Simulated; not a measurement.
# Ba2Zn2P2Te2, PBE: a self-consistent calculation at fixed positions

Program: an electronic-structure code (development build), plane waves with its own PAW datasets. The cell is a known structure type with other elements put in, then strained and with its atoms displaced. It was generated, and needn't be a real material.

## Input

Lengths are in Å, energies in eV and positions fractional. Keys for the starting density, mixing and convergence are left out.

```yaml
crystal:
  lattice:
    - [4.425039, 0.140027, -0.036163]
    - [0.140027, 4.500496, 0.022372]
    - [-0.082287, 0.050906, 10.102857]
  atoms:
    - { symbol: Ba, position: [0.1949, 0.260432, 0.323398] }
    - { symbol: Ba, position: [0.742786, 0.731678, 0.668169] }
    - { symbol: Zn, position: [0.295617, 0.760669, 0.008483] }
    - { symbol: Zn, position: [0.758861, 0.293536, 0.011403] }
    - { symbol: P, position: [0.777202, 0.759004, 0.135121] }
    - { symbol: P, position: [0.229875, 0.258807, 0.833824] }
    - { symbol: Te, position: [0.250366, 0.733227, 0.509456] }
    - { symbol: Te, position: [0.760216, 0.251542, 0.501975] }
kpoints:
  mp_grid: { grid: [4, 4, 2], shift: [0.0, 0.5, 0.0] }
magnetization:
  spin_polarized: false
scf:
  occupations: { method: fermi_dirac, width: 0.1053 }
  lower_state_search: "off"
hamiltonian:
  pseudopotentials: { kind: paw }
  xc: pbe
basis:
  ecutwfc: 420
```

## Result

- Free energy: -34006.8383 eV per cell, -4250.8548 eV per atom (its zero depends on the PAW datasets)
- Energy extrapolated to zero smearing: -34006.7953 eV per cell
- Valence electrons: 86
- k-points at the start of the run: 16
- Spin: not polarised

Electrons near each atom are the smooth valence density's integral over a sphere (radii in Å: Ba 1.40, Zn 1.40, P 1.39, Te 1.40). The spheres may overlap, only waves up to 11 Å⁻¹ are summed, and the values aren't ionic charges.

| Atom | Electrons |
|---|---|
| Ba 1 | 7.64 |
| Ba 2 | 7.76 |
| Zn 3 | 11.02 |
| Zn 4 | 11.02 |
| P 5 | 4.39 |
| P 6 | 4.13 |
| Te 7 | 14.51 |
| Te 8 | 14.53 |

Long-wave Fourier components of the smooth valence density, as its integral over the cell times exp(-iG·r), in electrons:

| h k l | d, Å | Re | Im |
|---|---|---|---|
| 0 0 1 | 10.101 | -10.3 | 0.01 |
| 0 0 2 | 5.051 | 36.8 | -5.20 |
| 0 1 0 | 4.494 | -4.52 | 0.30 |
| 1 0 0 | 4.418 | 1.18 | 0.72 |
| 0 1 1 | 4.122 | -5.50 | 0.23 |
| 0 1 -1 | 4.089 | 5.22 | 1.06 |
| 1 0 -1 | 4.073 | 0.57 | 2.19 |
| 1 0 1 | 4.023 | -6.66 | -1.36 |
| 0 1 2 | 3.375 | 9.30 | 1.78 |
| 0 0 3 | 3.367 | 1.33 | -1.68 |
| 1 0 -2 | 3.353 | -12.5 | -0.01 |
| 0 1 -2 | 3.339 | -14.1 | 0.98 |
| 1 0 2 | 3.298 | 7.63 | 2.66 |
| 1 1 0 | 3.254 | 24.7 | -6.98 |

This state isn't known to be the ground state.
